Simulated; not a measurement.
# Br8Li6Lu, a composed functional: a self-consistent calculation at fixed positions

Program: an electronic-structure code (development build), plane waves with its own PAW datasets. The cell is a crystal's, with a point defect. It was generated, and needn't be a real material.

## Input

Lengths are in Å, energies in eV and positions fractional. Keys for the starting density, mixing and convergence are left out.

```yaml
crystal:
  lattice:
    - [-0.039442, 5.414881, 5.374246]
    - [5.31418, -0.008652, 5.343456]
    - [5.256779, 5.32669, 0.048749]
  atoms:
    - { symbol: Br, position: [0.263487, 0.204255, 0.229242] }
    - { symbol: Br, position: [0.72249, 0.762174, 0.74774] }
    - { symbol: Br, position: [0.005434, 0.046197, 0.996149] }
    - { symbol: Li, position: [0.50803, 0.047788, 0.965503] }
    - { symbol: Li, position: [0.538689, 0.973978, 0.485646] }
    - { symbol: Li, position: [0.964197, 0.493617, 0.503865] }
    - { symbol: Li, position: [0.025551, 0.511162, 0.958239] }
    - { symbol: Li, position: [0.534213, 0.507396, 0.961161] }
    - { symbol: Li, position: [0.050414, 0.996545, 0.444853] }
    - { symbol: Br, position: [0.759546, 0.297596, 0.239757] }
    - { symbol: Lu, position: [0.241198, 0.714012, 0.26572] }
    - { symbol: Br, position: [0.254859, 0.718755, 0.798687] }
    - { symbol: Br, position: [0.772892, 0.249863, 0.7556] }
    - { symbol: Br, position: [0.254381, 0.274413, 0.743107] }
    - { symbol: Br, position: [0.792377, 0.728655, 0.25553] }
kpoints:
  mp_grid: { grid: [3, 3, 3], shift: [0.5, 0.0, 0.0] }
magnetization:
  spin_polarized: false
scf:
  occupations: { method: fermi_dirac }
  lower_state_search: "off"
hamiltonian:
  pseudopotentials: { kind: paw }
  xc: { exchange: { slater: 0.47, rpbe: 0.53 }, correlation: lda }
basis:
  ecutwfc: 420
```

## Result

- Free energy: -38035.3891 eV per cell, -2535.6926 eV per atom (its zero depends on the PAW datasets)
- Energy extrapolated to zero smearing: -38035.3044 eV per cell
- Valence electrons: 99
- k-points at the start of the run: 14
- Spin: not polarised

Electrons near each atom are the smooth valence density's integral over a sphere (radii in Å: Br 1.40, Li 1.40, Lu 1.40). The spheres may overlap, only waves up to 11 Å⁻¹ are summed, and the values aren't ionic charges.

| Atom | Electrons |
|---|---|
| Br 1 | 6.21 |
| Br 2 | 6.19 |
| Br 3 | 6.34 |
| Li 4 | 2.88 |
| Li 5 | 2.63 |
| Li 6 | 3.04 |
| Li 7 | 2.89 |
| Li 8 | 3.00 |
| Li 9 | 2.90 |
| Br 10 | 6.17 |
| Lu 11 | 22.82 |
| Br 12 | 6.18 |
| Br 13 | 6.28 |
| Br 14 | 6.20 |
| Br 15 | 6.19 |

Long-wave Fourier components of the smooth valence density, as its integral over the cell times exp(-iG·r), in electrons:

| h k l | d, Å | Re | Im |
|---|---|---|---|
| 1 0 0 | 6.224 | 7.71 | -16.3 |
| 0 1 0 | 6.177 | -2.19 | 14.6 |
| 1 1 1 | 6.163 | 8.45 | -17.3 |
| 0 0 1 | 6.089 | 5.88 | -15.7 |
| 1 0 1 | 5.374 | -15.8 | -4.02 |
| 1 1 0 | 5.334 | 15.7 | 2.21 |
| 0 1 1 | 5.304 | 17.3 | -1.52 |
| 2 1 1 | 3.814 | -15.0 | 0.11 |
| 1 -1 0 | 3.810 | -15.4 | 2.09 |
| 1 2 1 | 3.768 | 13.1 | 11.1 |
| 0 1 -1 | 3.758 | -15.0 | -5.51 |
| 1 0 -1 | 3.755 | 15.4 | 3.40 |
| 1 1 2 | 3.741 | -15.4 | 1.67 |
| 2 0 1 | 3.263 | 4.42 | 14.8 |

This state isn't known to be the ground state.
